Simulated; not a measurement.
# Cu2Ca3Zn2P4, PBE: a self-consistent calculation at fixed positions

Program: an electronic-structure code (development build), plane waves with its own PAW datasets. The cell is a slab in vacuum. It was generated, and needn't be a real material.

## Input

Lengths are in Å, energies in eV and positions fractional. Keys for the starting density, mixing and convergence are left out.

```yaml
crystal:
  lattice:
    - [15.136691, 0.0, 0.0]
    - [0.542926, -3.954458, 0.0]
    - [0.0, 0.0, 20.94472134]
  atoms:
    - { symbol: Cu, position: [0.091047, 0.343308, 0.50950992] }
    - { symbol: Cu, position: [0.843004, 0.955955, 0.52614691] }
    - { symbol: Ca, position: [0.983759, 0.898276, 0.44684653] }
    - { symbol: Zn, position: [0.553685, 0.643575, 0.4238122] }
    - { symbol: Zn, position: [0.434335, 0.246225, 0.45923691] }
    - { symbol: P, position: [0.866165, 0.489388, 0.46728483] }
    - { symbol: P, position: [0.079114, 0.87565, 0.5761878] }
    - { symbol: Ca, position: [0.25799, 0.78316, 0.484603] }
    - { symbol: Ca, position: [0.685801, 0.555229, 0.54787566] }
    - { symbol: P, position: [0.346203, 0.197108, 0.55168391] }
    - { symbol: P, position: [0.584651, 0.173212, 0.48089439] }
kpoints:
  mp_grid: { grid: [2, 5, 1], shift: [0.0, 0.0, 0.0] }
magnetization:
  spin_polarized: false
scf:
  occupations: { method: fermi_dirac }
hamiltonian:
  pseudopotentials: { kind: paw }
  xc: pbe
basis:
  ecutwfc: 420
efield:
  axis: 3
  dipole_correction: true
```

## Result

- Free energy: -28358.6050 eV per cell, -2578.0550 eV per atom (its zero depends on the PAW datasets)
- Energy extrapolated to zero smearing: -28358.4159 eV per cell
- Valence electrons: 112
- k-points at the start of the run: 6
- Spin: not polarised

Electrons near each atom are the smooth valence density's integral over a sphere (radii in Å: Cu 1.40, Ca 1.40, Zn 1.40, P 1.39). The spheres may overlap, only waves up to 11 Å⁻¹ are summed, and the values aren't ionic charges.

| Atom | Electrons |
|---|---|
| Cu 1 | 18.38 |
| Cu 2 | 18.45 |
| Ca 3 | 8.58 |
| Zn 4 | 11.21 |
| Zn 5 | 11.28 |
| P 6 | 4.50 |
| P 7 | 4.11 |
| Ca 8 | 8.45 |
| Ca 9 | 8.40 |
| P 10 | 4.21 |
| P 11 | 4.61 |

Long-wave Fourier components of the smooth valence density, as its integral over the cell times exp(-iG·r), in electrons:

| h k l | d, Å | Re | Im |
|---|---|---|---|
| 0 0 1 | 20.945 | -107 | -3.21 |
| 1 0 0 | 14.996 | 10.1 | 4.58 |
| 1 0 1 | 12.193 | -11.7 | 3.22 |
| 1 0 -1 | 12.193 | -9.79 | -11.4 |
| 0 0 2 | 10.472 | 92.1 | 5.52 |
| 1 0 2 | 8.586 | 15.1 | -10.3 |
| 1 0 -2 | 8.586 | 10.0 | 15.7 |
| 2 0 0 | 7.498 | 13.0 | -0.94 |
| 2 0 1 | 7.059 | -11.0 | -9.34 |
| 2 0 -1 | 7.059 | -11.8 | 10.1 |
| 0 0 3 | 6.982 | -71.9 | -6.21 |
| 1 0 3 | 6.329 | -20.1 | 15.7 |
| 1 0 -3 | 6.329 | -10.0 | -16.7 |
| 2 0 2 | 6.096 | 6.40 | 18.7 |

This state isn't known to be the ground state.
